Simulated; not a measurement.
# RbNbO3, PBE +U: a self-consistent calculation at fixed positions

Program: an electronic-structure code (development build), plane waves with its own PAW datasets. The cell is strained, with displaced atoms. It was generated, and needn't be a real material.

## Input

Lengths are in Å, energies in eV and positions fractional. Keys for the starting density, mixing and convergence are left out.

```yaml
crystal:
  lattice:
    - [-4.036371, 0.029311, 0.010128]
    - [0.013939, -2.953012, 2.994334]
    - [-0.028817, 2.912839, 2.954446]
  atoms:
    - { symbol: Rb, position: [0.000534, 0.997181, 0.995239] }
    - { symbol: Nb, position: [0.496729, 0.515972, 0.5275] }
    - { symbol: O, position: [0.006279, 0.454005, 0.456822] }
    - { symbol: O, position: [0.509509, 0.954118, 0.481017] }
    - { symbol: O, position: [0.494348, 0.474308, 0.969585] }
kpoints:
  mp_grid: { grid: [5, 4, 4], shift: [0.0, 0.0, 0.0] }
magnetization:
  spin_polarized: true
scf:
  occupations: { method: tetrahedron }
hamiltonian:
  pseudopotentials: { kind: paw }
  xc: pbe
  hubbard:
    projectors: all-electron-ortho-atomic
    sites: [{ species: Nb, l: d, u: 2.87, j: 0.56 }]
    double_counting: amf
basis:
  ecutwfc: 420
```

## Result

- Free energy: -9526.6924 eV per cell, -1905.3385 eV per atom (its zero depends on the PAW datasets)
- Valence electrons: 40
- k-points at the start of the run: 42
- Spin: collinear, with every site's spin moment under 0.01 μB

Electrons near each atom are the smooth valence density's integral over a sphere (radii in Å: Rb 1.40, Nb 1.40, O 0.95). The spheres may overlap, only waves up to 11 Å⁻¹ are summed, and the values aren't ionic charges.

| Atom | Electrons |
|---|---|
| Rb 1 | 7.56 |
| Nb 2 | 11.97 |
| O 3 | 5.70 |
| O 4 | 5.72 |
| O 5 | 5.74 |

Eigenvalues of the Hubbard occupation matrices (spin up; spin down):

- Nb 2 4d: 0.29 0.31 0.31 0.34 0.35; 0.29 0.31 0.31 0.34 0.35

Long-wave Fourier components of the smooth valence density, as the integral over the cell of the density times exp(-iG·r), in electrons:

| h k l | d, Å | Re | Im |
|---|---|---|---|
| 0 1 0 | 4.205 | -8.06 | 0.18 |
| 0 0 1 | 4.148 | -7.87 | 0.67 |
| 1 0 0 | 4.036 | -7.97 | -0.28 |
| 0 1 1 | 2.974 | 5.94 | -2.61 |
| 0 1 -1 | 2.933 | 6.11 | -0.12 |
| 1 -1 0 | 2.922 | 6.44 | 3.15 |
| 1 0 1 | 2.913 | 6.13 | -2.66 |
| 1 1 0 | 2.902 | 6.10 | -1.73 |
| 1 0 -1 | 2.873 | 5.93 | 2.39 |
| 1 1 1 | 2.400 | 8.29 | 6.06 |
| 1 -1 1 | 2.389 | 8.99 | -0.54 |
| 1 -1 -1 | 2.388 | 8.05 | -6.67 |
| 1 1 -1 | 2.356 | 8.95 | -0.16 |
| 0 2 0 | 2.103 | 14.6 | 3.88 |

This state isn't known to be the ground state.
